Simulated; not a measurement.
# PClBa2, r2SCAN: a self-consistent calculation at fixed positions

Program: an electronic-structure code (development build), plane waves with its own PAW datasets. The cell is strained, with displaced atoms. It was generated, and needn't be a real material.

## Input

Lengths are in Å, energies in eV and positions fractional. Keys for the starting density, mixing and convergence are left out.

```yaml
crystal:
  lattice:
    - [2.251009, 3.985981, 0.149154]
    - [-2.221115, 3.968721, 0.063664]
    - [-2.091335, 1.518, 7.337078]
  atoms:
    - { symbol: P, position: [0.496846, 0.061749, 0.503532] }
    - { symbol: Cl, position: [0.026326, 0.997544, 0.99725] }
    - { symbol: Ba, position: [0.251684, 0.50501, 0.758303] }
    - { symbol: Ba, position: [0.758427, 0.514253, 0.265255] }
kpoints:
  mp_grid: { grid: [5, 5, 3], shift: [0.5, 0.5, 0.0] }
magnetization:
  spin_polarized: false
scf:
  occupations: { method: fermi_dirac }
  lower_state_search: "off"
hamiltonian:
  pseudopotentials: { kind: paw }
  xc: r2scan
basis:
  ecutwfc: 500
```

## Result

- Free energy: -13779.0797 eV per cell, -3444.7699 eV per atom (its zero depends on the PAW datasets)
- Energy extrapolated to zero smearing: -13779.0786 eV per cell
- Valence electrons: 32
- k-points at the start of the run: 38
- Spin: not polarised

Electrons near each atom are the smooth valence density's integral over a sphere (radii in Å: P 1.39, Cl 1.28, Ba 1.40). The spheres may overlap, only waves up to 11 Å⁻¹ are summed, and the values aren't ionic charges.

| Atom | Electrons |
|---|---|
| P 1 | 4.46 |
| Cl 2 | 6.28 |
| Ba 3 | 7.39 |
| Ba 4 | 7.39 |

Long-wave Fourier components of the smooth valence density, as its integral over the cell times exp(-iG·r), in electrons:

| h k l | d, Å | Re | Im |
|---|---|---|---|
| 0 0 1 | 7.332 | 1.26 | 0.24 |
| 1 0 0 | 3.886 | 1.91 | -0.86 |
| 1 1 0 | 3.873 | 1.40 | 0.44 |
| 0 1 1 | 3.822 | 2.49 | 1.28 |
| 1 1 1 | 3.803 | -2.34 | -0.10 |
| 0 1 0 | 3.671 | -2.33 | -0.39 |
| 0 0 2 | 3.666 | -2.10 | 1.42 |
| 1 0 -1 | 3.613 | -2.18 | -1.09 |
| 1 0 1 | 3.278 | 14.2 | -1.44 |
| 0 1 2 | 3.164 | 13.1 | -2.26 |
| 1 1 -1 | 3.141 | 13.1 | -1.50 |
| 1 1 2 | 3.031 | 2.46 | 0.19 |
| 0 1 -1 | 2.922 | 1.71 | 0.60 |
| 1 0 -2 | 2.838 | 1.70 | -0.75 |

This state isn't known to be the ground state.
